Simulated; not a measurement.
# O6Br2Pb2K4, PBE: a self-consistent calculation at fixed positions

Program: an electronic-structure code (development build), plane waves with its own PAW datasets. The cell is a slab in vacuum. It was generated, and needn't be a real material.

## Input

Lengths are in Å, energies in eV and positions fractional. Keys for the starting density, mixing and convergence are left out.

```yaml
crystal:
  lattice:
    - [4.322844, 0.0, 0.0]
    - [1.278495, -16.178802, 0.0]
    - [0.0, 0.0, 21.07798608]
  atoms:
    - { symbol: O, position: [0.734554, 0.218989, 0.54892095] }
    - { symbol: O, position: [0.256589, 0.216157, 0.45418115] }
    - { symbol: O, position: [0.254875, 0.786775, 0.45093273] }
    - { symbol: O, position: [0.750499, 0.782972, 0.54972208] }
    - { symbol: Br, position: [0.745735, 0.417011, 0.44759212] }
    - { symbol: Br, position: [0.255647, 0.584032, 0.55057881] }
    - { symbol: Pb, position: [0.743413, 0.194141, 0.45179897] }
    - { symbol: Pb, position: [0.24668, 0.803971, 0.55102364] }
    - { symbol: K, position: [0.251337, 0.326143, 0.55349215] }
    - { symbol: K, position: [0.731846, 0.673398, 0.45247427] }
    - { symbol: O, position: [0.728723, 0.066898, 0.44650785] }
    - { symbol: O, position: [0.252092, 0.931657, 0.55333631] }
    - { symbol: K, position: [0.236981, 0.091879, 0.54580056] }
    - { symbol: K, position: [0.750765, 0.906725, 0.44916512] }
kpoints:
  mp_grid: { grid: [4, 2, 1], shift: [0.5, 0.0, 0.0] }
magnetization:
  spin_polarized: false
scf:
  occupations: { method: fermi_dirac }
hamiltonian:
  pseudopotentials: { kind: paw }
  xc: pbe
basis:
  ecutwfc: 420
efield:
  axis: 3
  dipole_correction: true
```

## Result

- Free energy: -38930.2300 eV per cell, -2780.7307 eV per atom (its zero depends on the PAW datasets)
- Energy extrapolated to zero smearing: -38929.9455 eV per cell
- Valence electrons: 114
- k-points at the start of the run: 4
- Spin: not polarised

Electrons near each atom are the smooth valence density's integral over a sphere (radii in Å: O 0.95, Br 1.40, Pb 1.40, K 1.40). The spheres may overlap, only waves up to 11 Å⁻¹ are summed, and the values aren't ionic charges.

| Atom | Electrons |
|---|---|
| O 1 | 5.50 |
| O 2 | 5.52 |
| O 3 | 5.48 |
| O 4 | 5.52 |
| Br 5 | 5.90 |
| Br 6 | 5.92 |
| Pb 7 | 12.15 |
| Pb 8 | 12.10 |
| K 9 | 7.83 |
| K 10 | 7.84 |
| O 11 | 5.47 |
| O 12 | 5.46 |
| K 13 | 7.84 |
| K 14 | 7.84 |

Long-wave Fourier components of the smooth valence density, as its integral over the cell times exp(-iG·r), in electrons:

| h k l | d, Å | Re | Im |
|---|---|---|---|
| 0 0 1 | 21.078 | -107 | 0.33 |
| 0 1 0 | 16.179 | 19.8 | 0.16 |
| 0 1 1 | 12.834 | -22.7 | -0.38 |
| 0 1 -1 | 12.834 | -14.8 | 0.19 |
| 0 0 2 | 10.539 | 88.0 | -0.54 |
| 0 1 2 | 8.831 | 22.9 | 0.41 |
| 0 1 -2 | 8.831 | 8.67 | -0.59 |
| 0 2 0 | 8.089 | -29.3 | 0.15 |
| 0 2 1 | 7.552 | 24.0 | -0.64 |
| 0 2 -1 | 7.552 | 31.6 | 0.79 |
| 0 0 3 | 7.026 | -60.5 | 0.57 |
| 0 1 3 | 6.444 | -20.2 | -0.25 |
| 0 1 -3 | 6.444 | -2.43 | 0.93 |
| 0 2 2 | 6.417 | -16.3 | 0.53 |

This state isn't known to be the ground state.
